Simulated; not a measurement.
# Sn2Ca4, PBE with spin-orbit coupling: a self-consistent calculation at fixed positions

Program: an electronic-structure code (development build), plane waves with its own PAW datasets. The cell is a known structure type with other elements put in, at an estimated volume. It was generated, and needn't be a real material.

## Input

Lengths are in Å, energies in eV and positions fractional. Keys for the starting density, mixing and convergence are left out.

```yaml
crystal:
  lattice:
    - [2.831088, 4.903587, 0.0]
    - [-2.831088, 4.903587, 0.0]
    - [0.0, 0.0, 7.373064]
  atoms:
    - { symbol: Sn, position: [0.3333, 0.3334, 0.276] }
    - { symbol: Sn, position: [0.6666, 0.6667, 0.776] }
    - { symbol: Ca, position: [0.0, 0.0, 0.028] }
    - { symbol: Ca, position: [0.0, 0.0, 0.528] }
    - { symbol: Ca, position: [0.3333, 0.3334, 0.796] }
    - { symbol: Ca, position: [0.6666, 0.6667, 0.296] }
kpoints:
  mp_grid: { grid: [4, 4, 3], shift: [0.0, 0.0, 0.0] }
magnetization:
  noncollinear: true
  spin_orbit: true
scf:
  occupations: { method: methfessel_paxton, width: 0.2808 }
hamiltonian:
  pseudopotentials: { kind: paw_fr }
  xc: pbe
basis:
  ecutwfc: 420
```

## Result

- Free energy: -19323.8801 eV per cell, -3220.6467 eV per atom (its zero depends on the PAW datasets)
- Energy extrapolated to zero smearing: -19323.8856 eV per cell
- Valence electrons: 68
- k-points at the start of the run: 17
- Spin: spinor wavefunctions, with every site's spin moment under 0.01 μB

Electrons near each atom are the smooth valence density's integral over a sphere (radii in Å: Sn 1.40, Ca 1.40). The spheres may overlap, only waves up to 11 Å⁻¹ are summed, and the values aren't ionic charges.

| Atom | Electrons |
|---|---|
| Sn 1 | 12.22 |
| Sn 2 | 12.22 |
| Ca 3 | 8.33 |
| Ca 4 | 8.33 |
| Ca 5 | 8.38 |
| Ca 6 | 8.38 |

Long-wave Fourier components of the smooth valence density, as its integral over the cell times exp(-iG·r), in electrons:

| h k l | d, Å | Re | Im |
|---|---|---|---|
| 0 1 0 | 4.904 | -3.71 | 0.01 |
| 1 0 0 | 4.904 | -3.71 | -0.01 |
| 1 1 0 | 4.904 | -3.70 | 0.00 |
| 0 1 1 | 4.083 | -6.09 | -0.51 |
| 0 1 -1 | 4.083 | 6.09 | -0.52 |
| 1 0 1 | 4.083 | -6.09 | -0.52 |
| 1 0 -1 | 4.083 | 6.09 | -0.51 |
| 1 1 1 | 4.083 | 6.09 | 0.51 |
| 1 1 -1 | 4.083 | -6.09 | 0.51 |
| 0 0 2 | 3.687 | -16.9 | 8.79 |
| 0 1 2 | 2.947 | 22.4 | -9.33 |
| 0 1 -2 | 2.947 | 22.4 | 9.32 |
| 1 0 2 | 2.947 | 22.4 | -9.32 |
| 1 0 -2 | 2.947 | 22.4 | 9.33 |

This state isn't known to be the ground state.
